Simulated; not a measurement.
# I4Cu2Hg, PBE with spin-orbit coupling: a self-consistent calculation at fixed positions

Program: an electronic-structure code (development build), plane waves with its own PAW datasets. The cell is strained, with displaced atoms. It was generated, and needn't be a real material.

## Input

Lengths are in Å, energies in eV and positions fractional. Keys for the starting density, mixing and convergence are left out.

```yaml
crystal:
  lattice:
    - [0.087192, 6.083159, -0.013717]
    - [6.033658, 0.087192, -0.023979]
    - [3.08452, 3.098958, -6.128885]
  atoms:
    - { symbol: I, position: [0.415516, 0.408368, 0.73376] }
    - { symbol: I, position: [0.606721, 0.143716, 0.26652] }
    - { symbol: I, position: [0.850117, 0.866401, 0.750723] }
    - { symbol: I, position: [0.143923, 0.598116, 0.256977] }
    - { symbol: Cu, position: [0.751513, 0.256162, 0.498767], spin: 1, spin_axis: [0.4097, 0.41162, -0.81407] }
    - { symbol: Cu, position: [0.267336, 0.752912, 0.493996], spin: 1, spin_axis: [0.4097, 0.41162, -0.81407] }
    - { symbol: Hg, position: [0.983222, 0.989788, 0.014225] }
kpoints:
  mp_grid: { grid: [4, 4, 3], shift: [0.0, 0.5, 0.0] }
magnetization:
  noncollinear: true
  spin_orbit: true
scf:
  occupations: { method: fermi_dirac }
hamiltonian:
  pseudopotentials: { kind: paw_fr }
  xc: pbe
basis:
  ecutwfc: 420
```

## Result

- Free energy: -57170.3329 eV per cell, -8167.1904 eV per atom (its zero depends on the PAW datasets)
- Energy extrapolated to zero smearing: -57170.3318 eV per cell
- Valence electrons: 126
- k-points at the start of the run: 48
- Spin: spinor wavefunctions, with every site's spin moment under 0.01 μB

Electrons near each atom are the smooth valence density's integral over a sphere (radii in Å: I 1.40, Cu 1.40, Hg 1.40). The spheres may overlap, only waves up to 11 Å⁻¹ are summed, and the values aren't ionic charges.

| Atom | Electrons |
|---|---|
| I 1 | 15.15 |
| I 2 | 15.16 |
| I 3 | 15.11 |
| I 4 | 15.14 |
| Cu 5 | 18.56 |
| Cu 6 | 18.42 |
| Hg 7 | 18.58 |

Long-wave Fourier components of the smooth valence density, as the integral over the cell of the density times exp(-iG·r), in electrons:

| h k l | d, Å | Re | Im |
|---|---|---|---|
| 0 0 1 | 6.110 | -21.4 | -2.31 |
| 1 0 1 | 5.454 | 13.5 | -0.97 |
| 1 0 0 | 5.435 | 8.93 | 3.84 |
| 0 1 1 | 5.426 | 13.0 | 1.65 |
| 0 1 0 | 5.392 | 11.3 | 1.00 |
| 1 1 1 | 4.345 | -16.3 | 4.05 |
| 1 -1 0 | 4.222 | -16.5 | 3.06 |
| 1 1 2 | 3.556 | 41.8 | -46.6 |
| 1 1 0 | 3.527 | 47.0 | 43.9 |
| 1 -1 -1 | 3.478 | 45.2 | -44.0 |
| 1 -1 1 | 3.470 | 45.3 | 43.5 |
| 1 0 2 | 3.391 | 15.5 | -1.69 |
| 0 1 2 | 3.388 | 16.2 | 0.81 |
| 1 0 -1 | 3.377 | 22.1 | 3.96 |

This state isn't known to be the ground state.
